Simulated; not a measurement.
# Th2, RPBE: a self-consistent calculation at fixed positions

Program: an electronic-structure code (development build), plane waves with its own PAW datasets. The cell is a known structure type with other elements put in, then strained and with its atoms displaced. It was generated, and needn't be a real material.

## Input

Lengths are in Å, energies in eV and positions fractional. Keys for the starting density, mixing and convergence are left out.

```yaml
crystal:
  lattice:
    - [4.252535, -0.090077, 0.063043]
    - [-0.090077, 4.24906, -0.008273]
    - [0.063043, -0.008273, 4.292247]
  atoms:
    - { symbol: Th, position: [0.413285, 0.534643, 0.594959] }
    - { symbol: Th, position: [0.940331, 0.011571, 0.022621] }
kpoints:
  mp_grid: { grid: [4, 4, 4], shift: [0.0, 0.5, 0.5] }
magnetization:
  spin_polarized: false
scf:
  occupations: { method: fermi_dirac }
  lower_state_search: "off"
hamiltonian:
  pseudopotentials: { kind: paw }
  xc: rpbe
basis:
  ecutwfc: 420
```

## Result

- Free energy: -26502.9943 eV per cell, -13251.4972 eV per atom (its zero depends on the PAW datasets)
- Energy extrapolated to zero smearing: -26502.9163 eV per cell
- Valence electrons: 24
- k-points at the start of the run: 32
- Spin: not polarised

Electrons near each atom are the smooth valence density's integral over a sphere (radii in Å: Th 1.40). The spheres may overlap, only waves up to 11 Å⁻¹ are summed, and the values aren't ionic charges.

| Atom | Electrons |
|---|---|
| Th 1 | 8.52 |
| Th 2 | 8.52 |

Long-wave Fourier components of the smooth valence density, as its integral over the cell times exp(-iG·r), in electrons:

| h k l | d, Å | Re | Im |
|---|---|---|---|
| 0 0 1 | 4.291 | 1.09 | 2.83 |
| 1 0 0 | 4.248 | 0.49 | -1.00 |
| 0 1 0 | 4.246 | 0.14 | 0.95 |
| 1 -1 0 | 3.069 | 6.32 | 4.37 |
| 1 0 1 | 3.064 | 7.64 | 0.69 |
| 0 1 -1 | 3.023 | 7.30 | 1.66 |
| 0 1 1 | 3.014 | 6.26 | -3.54 |
| 1 0 -1 | 2.975 | 4.66 | 5.08 |
| 1 1 0 | 2.942 | 6.74 | 2.19 |
| 1 -1 1 | 2.524 | -0.08 | 0.33 |
| 1 -1 -1 | 2.469 | 1.44 | -0.97 |
| 1 1 1 | 2.447 | 0.05 | 0.93 |
| 1 1 -1 | 2.406 | 0.64 | -0.78 |
| 0 0 2 | 2.145 | 1.94 | -1.77 |

This state isn't known to be the ground state.
